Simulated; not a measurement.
# ZrIn2Ge2, a composed functional: a self-consistent calculation at fixed positions

Program: an electronic-structure code (development build), plane waves with its own PAW datasets. The cell is a known structure type with other elements put in, then strained and with its atoms displaced. It was generated, and needn't be a real material.

## Input

Lengths are in Å, energies in eV and positions fractional. Keys for the starting density, mixing and convergence are left out.

```yaml
crystal:
  lattice:
    - [4.353063, 0.009245, 0.027604]
    - [-2.168526, 3.791037, -0.066611]
    - [0.043386, -0.095841, 6.849842]
  atoms:
    - { symbol: Zr, position: [0.017243, 0.040789, 0.001656] }
    - { symbol: In, position: [0.335103, 0.641176, 0.662743] }
    - { symbol: In, position: [0.712724, 0.350887, 0.34796] }
    - { symbol: Ge, position: [0.325329, 0.611966, 0.239804] }
    - { symbol: Ge, position: [0.631513, 0.307304, 0.753718] }
kpoints:
  mp_grid: { grid: [5, 5, 3], shift: [0.0, 0.0, 0.0] }
magnetization:
  spin_polarized: false
scf:
  occupations: { method: gaussian, width: 0.0132 }
  lower_state_search: "off"
hamiltonian:
  pseudopotentials: { kind: paw }
  xc: { exchange: r2scan, correlation: pbe }
basis:
  ecutwfc: 500
```

## Result

- Free energy: -24021.5764 eV per cell, -4804.3153 eV per atom (its zero depends on the PAW datasets)
- Energy extrapolated to zero smearing: -24021.5762 eV per cell
- Valence electrons: 66
- k-points at the start of the run: 38
- Spin: not polarised

Electrons near each atom are the smooth valence density's integral over a sphere (radii in Å: Zr 1.40, In 1.40, Ge 1.40). The spheres may overlap, only waves up to 11 Å⁻¹ are summed, and the values aren't ionic charges.

| Atom | Electrons |
|---|---|
| Zr 1 | 9.85 |
| In 2 | 11.57 |
| In 3 | 11.59 |
| Ge 4 | 13.24 |
| Ge 5 | 13.23 |

Long-wave Fourier components of the smooth valence density, as its integral over the cell times exp(-iG·r), in electrons:

| h k l | d, Å | Re | Im |
|---|---|---|---|
| 0 0 1 | 6.847 | -1.28 | 0.33 |
| 0 1 0 | 3.795 | -16.1 | -5.41 |
| 1 0 0 | 3.783 | -11.7 | -1.54 |
| 1 -1 0 | 3.768 | -9.01 | 3.58 |
| 0 0 2 | 3.424 | -20.7 | -0.55 |
| 0 1 -1 | 3.359 | 5.90 | -4.75 |
| 1 -1 1 | 3.337 | 18.3 | 0.61 |
| 1 0 -1 | 3.315 | 13.4 | 2.31 |
| 1 0 1 | 3.307 | 5.09 | -6.44 |
| 0 1 1 | 3.280 | 16.5 | 2.66 |
| 1 -1 -1 | 3.267 | 3.05 | 1.47 |
| 0 1 -2 | 2.578 | 7.05 | 0.18 |
| 1 -1 2 | 2.566 | 24.6 | -3.09 |
| 1 0 -2 | 2.542 | 28.6 | -0.43 |

This state isn't known to be the ground state.
